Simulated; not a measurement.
# FeSnAg2S4, PBEsol with spin-orbit coupling: a self-consistent calculation at fixed positions

Program: an electronic-structure code (development build), plane waves with its own PAW datasets. The cell is strained, with displaced atoms. It was generated, and needn't be a real material.

## Input

Lengths are in Å, energies in eV and positions fractional. Keys for the starting density, mixing and convergence are left out.

```yaml
crystal:
  lattice:
    - [0.042779, 5.642809, 0.008286]
    - [5.667222, 0.042779, 0.016658]
    - [2.839097, 2.834883, -5.363641]
  atoms:
    - { symbol: Fe, position: [0.980638, 0.996238, 0.021903], spin: 4, spin_axis: [0.80642, 0.5913, -0.00715] }
    - { symbol: Sn, position: [0.486531, 0.480227, 0.0099] }
    - { symbol: Ag, position: [0.261953, 0.752352, 0.481704] }
    - { symbol: Ag, position: [0.737545, 0.239641, 0.508626] }
    - { symbol: S, position: [0.396521, 0.386906, 0.728748] }
    - { symbol: S, position: [0.615474, 0.113712, 0.263256] }
    - { symbol: S, position: [0.873397, 0.877962, 0.743677] }
    - { symbol: S, position: [0.108245, 0.621107, 0.26792] }
kpoints:
  mp_grid: { grid: [4, 4, 4], shift: [0.0, 0.5, 0.5] }
magnetization:
  noncollinear: true
  spin_orbit: true
scf:
  occupations: { method: fermi_dirac }
hamiltonian:
  pseudopotentials: { kind: paw_fr }
  xc: pbesol
basis:
  ecutwfc: 420
```

## Result

- Free energy: -28990.4582 eV per cell, -3623.8073 eV per atom (its zero depends on the PAW datasets)
- Energy extrapolated to zero smearing: -28990.4136 eV per cell
- Valence electrons: 92
- k-points at the start of the run: 64
- Spin: spinor wavefunctions
- Total spin moment of the cell: about (3.2, 2.3, 0.0) μB

Electrons near each atom are the smooth valence density's integral over a sphere (radii in Å: Fe 1.40, Sn 1.40, Ag 1.40, S 1.32). The spheres may overlap, only waves up to 11 Å⁻¹ are summed, and the values aren't ionic charges. The spin moments are the program's own, under a smooth weight round each atom that overlaps its neighbours', so an atom can show some of a neighbour's spin and they needn't add up to the total.

| Atom | Electrons | Spin moment (x, y, z), μB |
|---|---|---|
| Fe 1 | 15.19 | 2.51, 1.84, -0.02 |
| Sn 2 | 12.34 | 0.01, 0.01, 0.00 |
| Ag 3 | 18.37 | 0.05, 0.04, 0.00 |
| Ag 4 | 18.41 | 0.05, 0.04, 0.00 |
| S 5 | 5.51 | 0.05, 0.04, 0.00 |
| S 6 | 5.56 | 0.07, 0.06, 0.00 |
| S 7 | 5.39 | 0.07, 0.05, 0.00 |
| S 8 | 5.47 | 0.07, 0.05, 0.00 |

Long-wave Fourier components of the smooth valence density, as its integral over the cell times exp(-iG·r), in electrons:

| h k l | d, Å | Re | Im |
|---|---|---|---|
| 0 0 1 | 5.376 | -9.25 | -3.60 |
| 0 1 0 | 5.025 | 4.16 | -0.62 |
| 1 0 0 | 5.002 | -0.01 | 1.40 |
| 0 1 1 | 5.001 | 4.54 | -2.29 |
| 1 0 1 | 4.990 | 2.45 | -0.69 |
| 1 1 1 | 4.029 | -7.10 | 0.27 |
| 1 -1 0 | 3.968 | -7.04 | 1.19 |
| 1 1 0 | 3.234 | 46.2 | 15.9 |
| 1 1 2 | 3.214 | 46.4 | -10.2 |
| 1 -1 1 | 3.196 | 46.4 | 10.4 |
| 1 -1 -1 | 3.190 | 46.1 | -9.91 |
| 0 1 -1 | 3.037 | 0.36 | 0.62 |
| 1 0 -1 | 3.029 | 7.35 | 2.12 |
| 1 0 2 | 3.021 | 5.44 | -1.19 |

This state isn't known to be the ground state.
